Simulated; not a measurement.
# AgCd2Au, PBE: a self-consistent calculation at fixed positions

Program: an electronic-structure code (development build), plane waves with its own PAW datasets. The cell is strained, with displaced atoms. It was generated, and needn't be a real material.

## Input

Lengths are in Å, energies in eV and positions fractional. Keys for the starting density, mixing and convergence are left out.

```yaml
crystal:
  lattice:
    - [0.098446, 3.295029, 3.421607]
    - [3.340733, -0.000341, 3.520394]
    - [3.413346, 3.46643, -0.072955]
  atoms:
    - { symbol: Ag, position: [0.034129, 0.988532, 0.026967] }
    - { symbol: Cd, position: [0.335364, 0.330049, 0.204997] }
    - { symbol: Cd, position: [0.74162, 0.706443, 0.758101] }
    - { symbol: Au, position: [0.523691, 0.482032, 0.479649] }
kpoints:
  mp_grid: { grid: [5, 5, 5], shift: [0.5, 0.5, 0.0] }
magnetization:
  spin_polarized: false
scf:
  occupations: { method: fermi_dirac }
  lower_state_search: "off"
hamiltonian:
  pseudopotentials: { kind: paw }
  xc: pbe
basis:
  ecutwfc: 420
```

## Result

- Free energy: -37248.1592 eV per cell, -9312.0398 eV per atom (its zero depends on the PAW datasets)
- Energy extrapolated to zero smearing: -37248.1396 eV per cell
- Valence electrons: 78
- k-points at the start of the run: 63
- Spin: not polarised

Electrons near each atom are the smooth valence density's integral over a sphere (radii in Å: Ag 1.40, Cd 1.40, Au 1.40). The spheres may overlap, only waves up to 11 Å⁻¹ are summed, and the values aren't ionic charges.

| Atom | Electrons |
|---|---|
| Ag 1 | 18.11 |
| Cd 2 | 18.95 |
| Cd 3 | 18.79 |
| Au 4 | 17.88 |

Long-wave Fourier components of the smooth valence density, as its integral over the cell times exp(-iG·r), in electrons:

| h k l | d, Å | Re | Im |
|---|---|---|---|
| 0 0 1 | 4.051 | 5.67 | -3.76 |
| 1 1 1 | 3.942 | 14.9 | -9.53 |
| 0 1 0 | 3.932 | -11.1 | 0.83 |
| 1 0 0 | 3.786 | -8.19 | 1.10 |
| 1 1 0 | 3.504 | 5.60 | 5.55 |
| 1 0 1 | 3.374 | -2.91 | -1.78 |
| 0 1 1 | 3.325 | -2.13 | 1.71 |
| 0 1 -1 | 2.494 | 39.3 | -2.08 |
| 1 1 2 | 2.431 | 39.6 | -5.47 |
| 1 2 1 | 2.423 | 32.4 | -5.42 |
| 1 0 -1 | 2.400 | 38.0 | -10.0 |
| 2 1 1 | 2.372 | 31.4 | -12.7 |
| 1 -1 0 | 2.310 | 39.4 | -7.81 |
| 1 1 -1 | 2.130 | -11.9 | 8.33 |

This state isn't known to be the ground state.
